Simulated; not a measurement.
# VF3K, PBE: a self-consistent calculation at fixed positions

Program: an electronic-structure code (development build), plane waves with its own PAW datasets. The cell matches entry 4344527 of the Crystallography Open Database, at 1.015 times its volume per atom.

## Input

Lengths are in Å, energies in eV and positions fractional. Keys for the starting density, mixing and convergence are left out.

```yaml
crystal:
  lattice:
    - [4.151639, 0.0, 0.0]
    - [0.0, 4.151639, 0.0]
    - [0.0, 0.0, 4.151639]
  atoms:
    - { symbol: V, position: [0.5, 0.5, 0.5] }
    - { symbol: F, position: [0.5, 0.5, 0.0] }
    - { symbol: F, position: [0.0, 0.5, 0.5] }
    - { symbol: F, position: [0.5, 0.0, 0.5] }
    - { symbol: K, position: [0.0, 0.0, 0.0] }
kpoints:
  mp_grid: { grid: [4, 4, 4], shift: [0.5, 0.5, 0.5] }
magnetization:
  spin_polarized: false
scf:
  occupations: { method: fermi_dirac }
  lower_state_search: "off"
hamiltonian:
  pseudopotentials: { kind: paw }
  xc: pbe
basis:
  ecutwfc: 420
```

## Result

- Free energy: -6878.6907 eV per cell, -1375.7381 eV per atom (its zero depends on the PAW datasets)
- Energy extrapolated to zero smearing: -6878.5697 eV per cell
- Valence electrons: 43
- k-points at the start of the run: 4
- Spin: not polarised

Electrons near each atom are the smooth valence density's integral over a sphere (radii in Å: V 1.40, F 0.96, K 1.40). The spheres may overlap, only waves up to 11 Å⁻¹ are summed, and the values aren't ionic charges.

| Atom | Electrons |
|---|---|
| V 1 | 12.33 |
| F 2 | 6.72 |
| F 3 | 6.72 |
| F 4 | 6.72 |
| K 5 | 7.84 |

Long-wave Fourier components of the smooth valence density, as its integral over the cell times exp(-iG·r), in electrons:

| h k l | d, Å | Re | Im |
|---|---|---|---|
| 0 0 1 | 4.152 | -9.85 | 0.00 |
| 0 1 0 | 4.152 | -9.85 | 0.00 |
| 1 0 0 | 4.152 | -9.85 | 0.00 |
| 0 1 1 | 2.936 | 7.76 | 0.00 |
| 0 1 -1 | 2.936 | 7.76 | 0.00 |
| 1 0 1 | 2.936 | 7.76 | 0.00 |
| 1 0 -1 | 2.936 | 7.76 | 0.00 |
| 1 1 0 | 2.936 | 7.76 | 0.00 |
| 1 -1 0 | 2.936 | 7.76 | 0.00 |
| 1 1 1 | 2.397 | 11.1 | 0.00 |
| 1 1 -1 | 2.397 | 11.1 | 0.00 |
| 1 -1 1 | 2.397 | 11.1 | 0.00 |
| 1 -1 -1 | 2.397 | 11.1 | 0.00 |
| 0 0 2 | 2.076 | 21.6 | 0.00 |

This state isn't known to be the ground state.
